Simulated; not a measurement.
# Li2SbAu, ωPBEh: a self-consistent calculation at fixed positions

Program: an electronic-structure code (development build), plane waves with its own PAW datasets. The cell is a known structure type with other elements put in, at an estimated volume. It was generated, and needn't be a real material.

## Input

Lengths are in Å, energies in eV and positions fractional. Keys for the starting density, mixing and convergence are left out.

```yaml
crystal:
  lattice:
    - [0.0, 3.29491, 3.29491]
    - [3.29491, 0.0, 3.29491]
    - [3.29491, 3.29491, 0.0]
  atoms:
    - { symbol: Li, position: [0.25, 0.25, 0.25] }
    - { symbol: Li, position: [0.5, 0.5, 0.5] }
    - { symbol: Sb, position: [0.0, 0.0, 0.0] }
    - { symbol: Au, position: [0.75, 0.75, 0.75] }
kpoints:
  mp_grid: { grid: [3, 3, 3], shift: [0, 0, 0] }
magnetization:
  spin_polarized: false
scf:
  occupations: { method: gaussian, width: 0.1719 }
hamiltonian:
  pseudopotentials: { kind: paw }
  xc: wpbeh
basis:
  ecutwfc: 420
```

## Result

The hybrid ran on the mesh above. Its free energy and density were then corrected to a 5×5×5 mesh, by adding the change that a PBE run showed between the two meshes.

- Free energy: -20038.0568 eV per cell, -5009.5142 eV per atom (its zero depends on the PAW datasets)
- Valence electrons: 40
- k-points at the start of the run: 4
- Spin: not polarised

Electrons near each atom are the smooth valence density's integral over a sphere (radii in Å: Li 1.40, Sb 1.40, Au 1.40). The spheres may overlap, only waves up to 11 Å⁻¹ are summed, and the values aren't ionic charges.

| Atom | Electrons |
|---|---|
| Li 1 | 2.66 |
| Li 2 | 2.62 |
| Sb 3 | 13.18 |
| Au 4 | 17.88 |

Long-wave Fourier components of the smooth valence density, as its integral over the cell times exp(-iG·r), in electrons:

| h k l | d, Å | Re | Im |
|---|---|---|---|
| 0 0 1 | 3.805 | 8.48 | 11.9 |
| 0 1 0 | 3.805 | 8.48 | 11.9 |
| 1 0 0 | 3.805 | 8.48 | 11.9 |
| 1 1 1 | 3.805 | 8.48 | -11.9 |
| 0 1 1 | 3.295 | -3.10 | 0.00 |
| 1 0 1 | 3.295 | -3.10 | 0.00 |
| 1 1 0 | 3.295 | -3.10 | 0.00 |
| 1 2 1 | 2.330 | 19.0 | 0.00 |
| 2 1 1 | 2.330 | 19.0 | 0.00 |
| 0 1 -1 | 2.330 | 19.0 | 0.00 |
| 1 0 -1 | 2.330 | 19.0 | 0.00 |
| 1 1 2 | 2.330 | 19.0 | 0.00 |
| 1 -1 0 | 2.330 | 19.0 | 0.00 |
| 0 1 2 | 1.987 | 4.29 | -5.45 |

This state isn't known to be the ground state.
